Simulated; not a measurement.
# NiF2, PBE: a self-consistent calculation at fixed positions

Program: an electronic-structure code (development build), plane waves with its own PAW datasets. The system is an isolated atom, molecule or cluster in a periodic box.

## Input

Lengths are in Å, energies in eV and positions fractional. Keys for the starting density, mixing and convergence are left out.

```yaml
crystal:
  lattice:
    - [14.412546, 0.0, 0.0]
    - [0.0, 14.412546, 0.0]
    - [0.0, 0.0, 14.412546]
  atoms:
    - { symbol: Ni, position: [0.5, 0.5, 0.5] }
    - { symbol: F, position: [0.5, 0.5, 0.621800606] }
    - { symbol: F, position: [0.5, 0.5, 0.378199394] }
kpoints:
  mp_grid: { grid: [1, 1, 1], shift: [0.0, 0.0, 0.0] }
magnetization:
  spin_polarized: false
scf:
  occupations: { method: methfessel_paxton, width: 0.0132 }
  lower_state_search: "off"
hamiltonian:
  pseudopotentials: { kind: paw }
  xc: pbe
basis:
  ecutwfc: 420
```

## Result

- Free energy: -7452.7312 eV per cell, -2484.2437 eV per atom (its zero depends on the PAW datasets)
- Energy extrapolated to zero smearing: -7452.7293 eV per cell
- Valence electrons: 32
- k-points at the start of the run: 1
- Spin: not polarised

Electrons near each atom are the smooth valence density's integral over a sphere (radii in Å: Ni 1.38, F 0.96). The spheres may overlap, only waves up to 11 Å⁻¹ are summed, and the values aren't ionic charges.

| Atom | Electrons |
|---|---|
| Ni 1 | 17.89 |
| F 2 | 6.61 |
| F 3 | 6.61 |

Long-wave Fourier components of the smooth valence density, as its integral over the cell times exp(-iG·r), in electrons:

| h k l | d, Å | Re | Im |
|---|---|---|---|
| 0 0 1 | 14.412 | -27.6 | 0.00 |
| 0 1 0 | 14.412 | -31.6 | 0.00 |
| 1 0 0 | 14.412 | -31.6 | 0.00 |
| 0 1 1 | 10.191 | 27.2 | 0.00 |
| 0 1 -1 | 10.191 | 27.2 | 0.00 |
| 1 0 1 | 10.191 | 27.2 | 0.00 |
| 1 0 -1 | 10.191 | 27.2 | 0.00 |
| 1 1 0 | 10.191 | 31.1 | 0.00 |
| 1 -1 0 | 10.191 | 31.1 | 0.00 |
| 1 1 1 | 8.321 | -26.8 | 0.00 |
| 1 1 -1 | 8.321 | -26.8 | 0.00 |
| 1 -1 1 | 8.321 | -26.8 | 0.00 |
| 1 -1 -1 | 8.321 | -26.8 | 0.00 |
| 0 0 2 | 7.206 | 17.1 | 0.00 |

This state isn't known to be the ground state.
